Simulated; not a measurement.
# Pr4Ir8, PBE: a self-consistent calculation at fixed positions

Program: an electronic-structure code (development build), plane waves with its own PAW datasets. The cell matches entry 1523725 of the Crystallography Open Database, at 1.036 times its volume per atom.

## Input

Lengths are in Å, energies in eV and positions fractional. Keys for the starting density, mixing and convergence are left out.

```yaml
crystal:
  lattice:
    - [0.0, 3.85510037, 3.85510037]
    - [7.71020075, 0.0, 7.71020075]
    - [3.85510037, 3.85510037, 0.0]
  atoms:
    - { symbol: Pr, position: [0.0, 0.0, 0.0] }
    - { symbol: Pr, position: [0.0, 0.5, 0.0] }
    - { symbol: Pr, position: [0.25, 0.125, 0.25] }
    - { symbol: Pr, position: [0.25, 0.625, 0.25] }
    - { symbol: Ir, position: [0.625, 0.3125, 0.625] }
    - { symbol: Ir, position: [0.625, 0.8125, 0.625] }
    - { symbol: Ir, position: [0.125, 0.3125, 0.625] }
    - { symbol: Ir, position: [0.125, 0.8125, 0.625] }
    - { symbol: Ir, position: [0.625, 0.3125, 0.125] }
    - { symbol: Ir, position: [0.625, 0.8125, 0.125] }
    - { symbol: Ir, position: [0.625, 0.0625, 0.625] }
    - { symbol: Ir, position: [0.625, 0.5625, 0.625] }
kpoints:
  mp_grid: { grid: [4, 2, 4], shift: [0.0, 0.5, 0.0] }
magnetization:
  spin_polarized: true
scf:
  occupations: { method: fermi_dirac }
hamiltonian:
  pseudopotentials: { kind: paw }
  xc: pbe
basis:
  ecutwfc: 420
```

## Result

- Free energy: -123229.8472 eV per cell, -10269.1539 eV per atom (its zero depends on the PAW datasets)
- Energy extrapolated to zero smearing: -123229.4055 eV per cell
- Valence electrons: 188
- k-points at the start of the run: 5
- Spin: collinear
- Total spin moment of the cell: about 7.7 μB

Electrons near each atom are the smooth valence density's integral over a sphere (radii in Å: Pr 1.40, Ir 1.40). The spheres may overlap, only waves up to 11 Å⁻¹ are summed, and the values aren't ionic charges. The spin moments are the program's own, from other spheres that don't overlap.

| Atom | Electrons | Spin moment, μB |
|---|---|---|
| Pr 1 | 10.53 | 1.99 |
| Pr 2 | 10.53 | 1.99 |
| Pr 3 | 10.53 | 1.99 |
| Pr 4 | 10.53 | 1.99 |
| Ir 5 | 16.02 | -0.12 |
| Ir 6 | 16.02 | -0.12 |
| Ir 7 | 16.02 | -0.12 |
| Ir 8 | 16.02 | -0.12 |
| Ir 9 | 16.02 | -0.12 |
| Ir 10 | 16.02 | -0.12 |
| Ir 11 | 16.01 | -0.11 |
| Ir 12 | 16.01 | -0.11 |

Long-wave Fourier components of the smooth valence density, as its integral over the cell times exp(-iG·r), in electrons:

| h k l | d, Å | Re | Im |
|---|---|---|---|
| 0 2 0 | 4.452 | -20.2 | 20.2 |
| 0 0 1 | 4.452 | -20.2 | 20.2 |
| 1 2 1 | 4.452 | -20.2 | -20.2 |
| 1 0 0 | 4.452 | -20.2 | 20.2 |
| 0 2 -1 | 2.726 | 19.0 | 0.00 |
| 1 4 1 | 2.726 | 19.0 | 0.00 |
| 1 -2 0 | 2.726 | 19.0 | 0.00 |
| 1 0 -1 | 2.726 | 19.0 | 0.00 |
| 1 2 2 | 2.726 | 19.0 | 0.00 |
| 2 2 1 | 2.726 | 19.0 | 0.00 |
| 1 4 0 | 2.325 | 27.8 | 27.8 |
| 0 4 1 | 2.325 | 27.8 | 27.8 |
| 1 -2 1 | 2.325 | 27.8 | -27.8 |
| 1 0 2 | 2.325 | 27.8 | 27.8 |

This state isn't known to be the ground state. An open f shell has many self-consistent states, and a run often ends in a higher one.
